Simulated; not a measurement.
# Ir2Nb2, PBE: a self-consistent calculation at fixed positions

Program: an electronic-structure code (development build), plane waves with its own PAW datasets. The cell is a known structure type with other elements put in, then strained and with its atoms displaced. It was generated, and needn't be a real material.

## Input

Lengths are in Å, energies in eV and positions fractional. Keys for the starting density, mixing and convergence are left out.

```yaml
crystal:
  lattice:
    - [4.002383, -0.036627, 0.036461]
    - [-0.036627, 3.992601, -0.003892]
    - [0.034247, -0.003656, 3.798915]
  atoms:
    - { symbol: Ir, position: [0.012365, 0.037538, 0.027401] }
    - { symbol: Nb, position: [0.015103, 0.479492, 0.482358] }
    - { symbol: Nb, position: [0.51442, 0.011009, 0.503813] }
    - { symbol: Ir, position: [0.537572, 0.456982, 0.001592] }
kpoints:
  mp_grid: { grid: [5, 5, 5], shift: [0.5, 0.5, 0.0] }
magnetization:
  spin_polarized: false
scf:
  occupations: { method: fermi_dirac }
  lower_state_search: "off"
hamiltonian:
  pseudopotentials: { kind: paw }
  xc: pbe
basis:
  ecutwfc: 420
```

## Result

- Free energy: -32976.2137 eV per cell, -8244.0534 eV per atom (its zero depends on the PAW datasets)
- Energy extrapolated to zero smearing: -32976.1577 eV per cell
- Valence electrons: 60
- k-points at the start of the run: 63
- Spin: not polarised

Electrons near each atom are the smooth valence density's integral over a sphere (radii in Å: Ir 1.40, Nb 1.40). The spheres may overlap, only waves up to 11 Å⁻¹ are summed, and the values aren't ionic charges.

| Atom | Electrons |
|---|---|
| Ir 1 | 16.40 |
| Nb 2 | 11.80 |
| Nb 3 | 11.75 |
| Ir 4 | 16.37 |

Long-wave Fourier components of the smooth valence density, as its integral over the cell times exp(-iG·r), in electrons:

| h k l | d, Å | Re | Im |
|---|---|---|---|
| 1 0 0 | 4.001 | 0.30 | 1.92 |
| 0 1 0 | 3.992 | 0.15 | -8.02 |
| 0 0 1 | 3.798 | 6.93 | -2.95 |
| 1 -1 0 | 2.852 | 4.93 | -1.54 |
| 1 1 0 | 2.801 | 5.64 | -1.77 |
| 1 0 1 | 2.780 | -0.06 | -0.88 |
| 0 1 -1 | 2.754 | 0.34 | -2.68 |
| 0 1 1 | 2.749 | -0.59 | -3.89 |
| 1 0 -1 | 2.730 | 0.30 | 3.73 |
| 1 -1 1 | 2.296 | 22.7 | -4.36 |
| 1 1 1 | 2.267 | 22.2 | -3.27 |
| 1 -1 -1 | 2.266 | 21.7 | -2.55 |
| 1 1 -1 | 2.242 | 22.7 | -1.62 |
| 2 0 0 | 2.001 | 17.9 | -4.82 |

This state isn't known to be the ground state.
